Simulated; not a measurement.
# Cr2S4Li2, LDA: a self-consistent calculation at fixed positions

Program: an electronic-structure code (development build), plane waves with its own PAW datasets. The cell matches entry 4344371 of the Crystallography Open Database, at 1.019 times its volume per atom.

## Input

Lengths are in Å, energies in eV and positions fractional. Keys for the starting density, mixing and convergence are left out.

```yaml
crystal:
  lattice:
    - [6.95497677, 0.0, 0.0]
    - [-1.73874419, 3.01158946, 0.0]
    - [0.0, 0.0, 6.05743058]
  atoms:
    - { symbol: Cr, position: [0.0, 0.0, 0.0] }
    - { symbol: Cr, position: [0.5, 0.0, 0.0] }
    - { symbol: S, position: [0.16665, 0.6667, 0.2247] }
    - { symbol: S, position: [0.66665, 0.6667, 0.2247] }
    - { symbol: S, position: [0.33335, 0.3333, 0.7753] }
    - { symbol: S, position: [0.83335, 0.3333, 0.7753] }
    - { symbol: Li, position: [0.0, 0.0, 0.5] }
    - { symbol: Li, position: [0.5, 0.0, 0.5] }
kpoints:
  mp_grid: { grid: [3, 6, 3], shift: [0.0, 0.0, 0.0] }
magnetization:
  spin_polarized: false
scf:
  occupations: { method: cold, width: 0.1792 }
hamiltonian:
  pseudopotentials: { kind: paw }
  xc: lda
basis:
  ecutwfc: 420
```

## Result

- Free energy: -10533.5091 eV per cell, -1316.6886 eV per atom (its zero depends on the PAW datasets)
- Energy extrapolated to zero smearing: -10533.4737 eV per cell
- Valence electrons: 58
- k-points at the start of the run: 28
- Spin: not polarised

Electrons near each atom are the smooth valence density's integral over a sphere (radii in Å: Cr 1.40, S 1.32, Li 1.40). The spheres may overlap, only waves up to 11 Å⁻¹ are summed, and the values aren't ionic charges.

| Atom | Electrons |
|---|---|
| Cr 1 | 13.44 |
| Cr 2 | 13.44 |
| S 3 | 5.37 |
| S 4 | 5.37 |
| S 5 | 5.37 |
| S 6 | 5.37 |
| Li 7 | 2.75 |
| Li 8 | 2.75 |

Long-wave Fourier components of the smooth valence density, as its integral over the cell times exp(-iG·r), in electrons:

| h k l | d, Å | Re | Im |
|---|---|---|---|
| 0 0 1 | 6.057 | 23.0 | 0.00 |
| 0 0 2 | 3.029 | 12.3 | 0.00 |
| 2 0 0 | 3.012 | 17.2 | 0.00 |
| 2 -1 0 | 3.012 | 17.2 | 0.00 |
| 0 1 0 | 3.012 | 17.2 | 0.00 |
| 2 0 1 | 2.697 | 5.91 | 0.00 |
| 2 0 -1 | 2.697 | 20.4 | 0.00 |
| 2 -1 1 | 2.697 | 20.4 | 0.00 |
| 2 -1 -1 | 2.697 | 5.92 | 0.00 |
| 0 1 1 | 2.697 | 20.4 | 0.00 |
| 0 1 -1 | 2.697 | 5.91 | 0.00 |
| 2 0 2 | 2.135 | 18.0 | 0.00 |
| 2 0 -2 | 2.135 | 20.2 | 0.00 |
| 2 -1 2 | 2.135 | 20.2 | 0.00 |

This state isn't known to be the ground state.
